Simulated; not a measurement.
# CaAu2Ge2, PBE: a self-consistent calculation at fixed positions

Program: an electronic-structure code (development build), plane waves with its own PAW datasets. The cell is strained, with displaced atoms. It was generated, and needn't be a real material.

## Input

Lengths are in Å, energies in eV and positions fractional. Keys for the starting density, mixing and convergence are left out.

```yaml
crystal:
  lattice:
    - [-0.017247, 4.476628, -0.006313]
    - [4.505745, -0.017247, 0.002911]
    - [2.240887, 2.23698, -5.189343]
  atoms:
    - { symbol: Ca, position: [0.0246, 0.968363, 0.005228] }
    - { symbol: Au, position: [0.773342, 0.265596, 0.494195] }
    - { symbol: Au, position: [0.249446, 0.781826, 0.477307] }
    - { symbol: Ge, position: [0.374627, 0.39906, 0.222991] }
    - { symbol: Ge, position: [0.629908, 0.62787, 0.763416] }
kpoints:
  mp_grid: { grid: [5, 4, 4], shift: [0.5, 0.5, 0.0] }
magnetization:
  spin_polarized: false
scf:
  occupations: { method: fermi_dirac }
  lower_state_search: "off"
hamiltonian:
  pseudopotentials: { kind: paw }
  xc: pbe
basis:
  ecutwfc: 420
```

## Result

- Free energy: -36707.5591 eV per cell, -7341.5118 eV per atom (its zero depends on the PAW datasets)
- Energy extrapolated to zero smearing: -36707.5333 eV per cell
- Valence electrons: 76
- k-points at the start of the run: 40
- Spin: not polarised

Electrons near each atom are the smooth valence density's integral over a sphere (radii in Å: Ca 1.40, Au 1.40, Ge 1.40). The spheres may overlap, only waves up to 11 Å⁻¹ are summed, and the values aren't ionic charges.

| Atom | Electrons |
|---|---|
| Ca 1 | 8.36 |
| Au 2 | 17.93 |
| Au 3 | 17.93 |
| Ge 4 | 13.13 |
| Ge 5 | 13.05 |

Long-wave Fourier components of the smooth valence density, as its integral over the cell times exp(-iG·r), in electrons:

| h k l | d, Å | Re | Im |
|---|---|---|---|
| 0 0 1 | 5.188 | -20.9 | -2.99 |
| 0 1 0 | 4.135 | -8.58 | 2.62 |
| 0 1 1 | 4.131 | -9.90 | 1.87 |
| 1 0 1 | 4.114 | -14.9 | -1.89 |
| 1 0 0 | 4.106 | -6.59 | -1.01 |
| 1 -1 0 | 3.188 | 0.91 | -2.54 |
| 1 1 1 | 3.163 | 1.35 | 2.16 |
| 0 1 -1 | 2.745 | 12.9 | 0.43 |
| 0 1 2 | 2.742 | 14.2 | 0.65 |
| 1 0 2 | 2.740 | 17.8 | -0.08 |
| 1 0 -1 | 2.733 | 15.9 | -1.19 |
| 1 -1 1 | 2.720 | 29.2 | 1.99 |
| 1 -1 -1 | 2.712 | 26.8 | -1.85 |
| 1 1 2 | 2.702 | 29.7 | -1.03 |

This state isn't known to be the ground state.
